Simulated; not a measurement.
# Br2N2Hf2, PBE: a self-consistent calculation at fixed positions

Program: an electronic-structure code (development build), plane waves with its own PAW datasets. The cell is strained, with displaced atoms. It was generated, and needn't be a real material.

## Input

Lengths are in Å, energies in eV and positions fractional. Keys for the starting density, mixing and convergence are left out.

```yaml
crystal:
  lattice:
    - [4.117048, -0.009386, -0.021805]
    - [-0.008119, 3.619585, 0.049009]
    - [-0.045787, 0.118969, 8.682961]
  atoms:
    - { symbol: Br, position: [0.266178, 0.215543, 0.345265] }
    - { symbol: Br, position: [0.743464, 0.769437, 0.662499] }
    - { symbol: "N", position: [0.235219, 0.282302, 0.970906] }
    - { symbol: "N", position: [0.752785, 0.692252, 0.042038] }
    - { symbol: Hf, position: [0.232741, 0.773042, 0.090065] }
    - { symbol: Hf, position: [0.736557, 0.223599, 0.906207] }
kpoints:
  mp_grid: { grid: [5, 5, 2], shift: [0.5, 0.5, 0.0] }
magnetization:
  spin_polarized: false
scf:
  occupations: { method: fermi_dirac }
  lower_state_search: "off"
hamiltonian:
  pseudopotentials: { kind: paw }
  xc: pbe
basis:
  ecutwfc: 420
```

## Result

- Free energy: -37786.2215 eV per cell, -6297.7036 eV per atom (its zero depends on the PAW datasets)
- Energy extrapolated to zero smearing: -37786.2215 eV per cell
- Valence electrons: 76
- k-points at the start of the run: 26
- Spin: not polarised

Electrons near each atom are the smooth valence density's integral over a sphere (radii in Å: Br 1.40, N 1.02, Hf 1.40). The spheres may overlap, only waves up to 11 Å⁻¹ are summed, and the values aren't ionic charges.

| Atom | Electrons |
|---|---|
| Br 1 | 6.08 |
| Br 2 | 6.10 |
| N 3 | 5.11 |
| N 4 | 5.08 |
| Hf 5 | 24.37 |
| Hf 6 | 24.22 |

Long-wave Fourier components of the smooth valence density, as its integral over the cell times exp(-iG·r), in electrons:

| h k l | d, Å | Re | Im |
|---|---|---|---|
| 0 0 1 | 8.680 | 43.4 | 0.22 |
| 0 0 2 | 4.340 | 20.8 | -0.01 |
| 1 0 0 | 4.117 | 0.35 | 0.07 |
| 1 0 -1 | 3.735 | 27.2 | 1.69 |
| 1 0 1 | 3.705 | -24.8 | -1.90 |
| 0 1 0 | 3.619 | 5.06 | -0.05 |
| 0 1 1 | 3.373 | 17.9 | 0.40 |
| 0 1 -1 | 3.308 | -13.6 | -0.04 |
| 1 0 -2 | 3.003 | 24.3 | 1.88 |
| 1 0 2 | 2.971 | -22.6 | -4.33 |
| 0 0 3 | 2.893 | 5.35 | -1.26 |
| 0 1 2 | 2.817 | 37.4 | 1.08 |
| 0 1 -2 | 2.743 | -36.3 | -0.79 |
| 1 -1 0 | 2.724 | -21.2 | -3.36 |

This state isn't known to be the ground state.
